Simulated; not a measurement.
# F6AsTi, PBE: a self-consistent calculation at fixed positions

Program: an electronic-structure code (development build), plane waves with its own PAW datasets. The cell is a known structure type with other elements put in, at an estimated volume. It was generated, and needn't be a real material.

## Input

Lengths are in Å, energies in eV and positions fractional. Keys for the starting density, mixing and convergence are left out.

```yaml
crystal:
  lattice:
    - [3.393055, 1.958982, 2.226042]
    - [-3.393055, 1.958982, 2.226042]
    - [0.0, -3.917963, 2.226042]
  atoms:
    - { symbol: F, position: [0.269, 0.269, 0.918] }
    - { symbol: F, position: [0.918, 0.269, 0.269] }
    - { symbol: F, position: [0.269, 0.918, 0.269] }
    - { symbol: F, position: [0.731, 0.731, 0.082] }
    - { symbol: F, position: [0.082, 0.731, 0.731] }
    - { symbol: F, position: [0.731, 0.082, 0.731] }
    - { symbol: As, position: [0.0, 0.0, 0.0] }
    - { symbol: Ti, position: [0.5, 0.5, 0.5] }
kpoints:
  mp_grid: { grid: [4, 4, 4], shift: [0.5, 0.5, 0.5] }
magnetization:
  spin_polarized: false
scf:
  occupations: { method: gaussian, width: 0.1523 }
  lower_state_search: "off"
hamiltonian:
  pseudopotentials: { kind: paw }
  xc: pbe
basis:
  ecutwfc: 420
```

## Result

- Free energy: -12201.5086 eV per cell, -1525.1886 eV per atom (its zero depends on the PAW datasets)
- Energy extrapolated to zero smearing: -12201.4232 eV per cell
- Valence electrons: 69
- k-points at the start of the run: 10
- Spin: not polarised

Electrons near each atom are the smooth valence density's integral over a sphere (radii in Å: F 0.96, As 1.40, Ti 1.40). The spheres may overlap, only waves up to 11 Å⁻¹ are summed, and the values aren't ionic charges.

| Atom | Electrons |
|---|---|
| F 1 | 6.83 |
| F 2 | 6.83 |
| F 3 | 6.83 |
| F 4 | 6.83 |
| F 5 | 6.83 |
| F 6 | 6.83 |
| As 7 | 18.22 |
| Ti 8 | 10.41 |

Long-wave Fourier components of the smooth valence density, as its integral over the cell times exp(-iG·r), in electrons:

| h k l | d, Å | Re | Im |
|---|---|---|---|
| 0 0 1 | 4.412 | 10.6 | 0.00 |
| 0 1 0 | 4.412 | 10.6 | 0.00 |
| 1 0 0 | 4.412 | 10.6 | 0.00 |
| 0 1 -1 | 3.393 | 16.3 | 0.00 |
| 1 0 -1 | 3.393 | 16.3 | 0.00 |
| 1 -1 0 | 3.393 | 16.3 | 0.00 |
| 0 1 1 | 2.903 | 14.6 | 0.00 |
| 1 0 1 | 2.903 | 14.6 | 0.00 |
| 1 1 0 | 2.903 | 14.6 | 0.00 |
| 1 1 -1 | 2.690 | 12.7 | 0.00 |
| 1 -1 1 | 2.690 | 12.7 | 0.00 |
| 1 -1 -1 | 2.690 | 12.7 | 0.00 |
| 1 1 1 | 2.226 | -23.4 | 0.00 |
| 0 0 2 | 2.206 | 0.92 | 0.00 |

This state isn't known to be the ground state.
